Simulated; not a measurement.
# C4Ni4S4N4, r2SCAN: a self-consistent calculation at fixed positions

Program: an electronic-structure code (development build), plane waves with its own PAW datasets. The cell is a known structure type with other elements put in, at an estimated volume. It was generated, and needn't be a real material.

## Input

Lengths are in Å, energies in eV and positions fractional. Keys for the starting density, mixing and convergence are left out.

```yaml
crystal:
  lattice:
    - [4.107793, 3.741194, 0.0]
    - [4.107793, -3.741194, 0.0]
    - [0.471287, 0.0, -7.658506]
  atoms:
    - { symbol: C, position: [0.562, 0.19, 0.911] }
    - { symbol: C, position: [0.31, 0.938, 0.589] }
    - { symbol: C, position: [0.438, 0.81, 0.089] }
    - { symbol: C, position: [0.69, 0.062, 0.411] }
    - { symbol: Ni, position: [0.749, 0.539, 0.596] }
    - { symbol: Ni, position: [0.961, 0.751, 0.904] }
    - { symbol: Ni, position: [0.251, 0.461, 0.404] }
    - { symbol: Ni, position: [0.039, 0.249, 0.096] }
    - { symbol: S, position: [0.728, 0.294, 0.3] }
    - { symbol: S, position: [0.206, 0.772, 0.2] }
    - { symbol: S, position: [0.272, 0.706, 0.7] }
    - { symbol: S, position: [0.794, 0.228, 0.8] }
    - { symbol: "N", position: [0.369, 0.235, 0.953] }
    - { symbol: "N", position: [0.265, 0.131, 0.547] }
    - { symbol: "N", position: [0.631, 0.765, 0.047] }
    - { symbol: "N", position: [0.735, 0.869, 0.453] }
kpoints:
  mp_grid: { grid: [3, 3, 3], shift: [0.0, 0.0, 0.0] }
magnetization:
  spin_polarized: false
scf:
  occupations: { method: fermi_dirac, width: 0.0187 }
  lower_state_search: "off"
hamiltonian:
  pseudopotentials: { kind: paw }
  xc: r2scan
basis:
  ecutwfc: 500
```

## Result

- Free energy: -29539.3931 eV per cell, -1846.2121 eV per atom (its zero depends on the PAW datasets)
- Energy extrapolated to zero smearing: -29539.3854 eV per cell
- Valence electrons: 132
- k-points at the start of the run: 10
- Spin: not polarised

Electrons near each atom are the smooth valence density's integral over a sphere (radii in Å: C 1.06, Ni 1.38, S 1.32, N 1.02). The spheres may overlap, only waves up to 11 Å⁻¹ are summed, and the values aren't ionic charges.

| Atom | Electrons |
|---|---|
| C 1 | 5.27 |
| C 2 | 5.27 |
| C 3 | 5.27 |
| C 4 | 5.27 |
| Ni 5 | 17.28 |
| Ni 6 | 17.28 |
| Ni 7 | 17.28 |
| Ni 8 | 17.28 |
| S 9 | 5.92 |
| S 10 | 5.92 |
| S 11 | 5.92 |
| S 12 | 5.92 |
| N 13 | 5.48 |
| N 14 | 5.48 |
| N 15 | 5.48 |
| N 16 | 5.48 |

Long-wave Fourier components of the smooth valence density, as its integral over the cell times exp(-iG·r), in electrons:

| h k l | d, Å | Re | Im |
|---|---|---|---|
| 0 1 0 | 5.527 | -17.4 | 0.00 |
| 1 0 0 | 5.527 | 17.4 | 0.00 |
| 0 1 1 | 4.573 | 2.73 | 0.00 |
| 1 0 1 | 4.573 | 2.73 | 0.00 |
| 0 1 -1 | 4.396 | 34.3 | 0.00 |
| 1 0 -1 | 4.396 | 34.3 | 0.00 |
| 1 1 0 | 4.100 | -12.1 | 0.00 |
| 0 0 2 | 3.829 | 27.6 | 0.00 |
| 1 -1 0 | 3.741 | 5.12 | 0.00 |
| 1 -1 1 | 3.361 | 33.8 | 0.00 |
| 1 -1 -1 | 3.361 | -33.8 | 0.00 |
| 0 1 2 | 3.211 | -8.39 | 0.00 |
| 1 0 2 | 3.211 | 8.39 | 0.00 |
| 0 1 -2 | 3.088 | 4.89 | 0.00 |

This state isn't known to be the ground state.
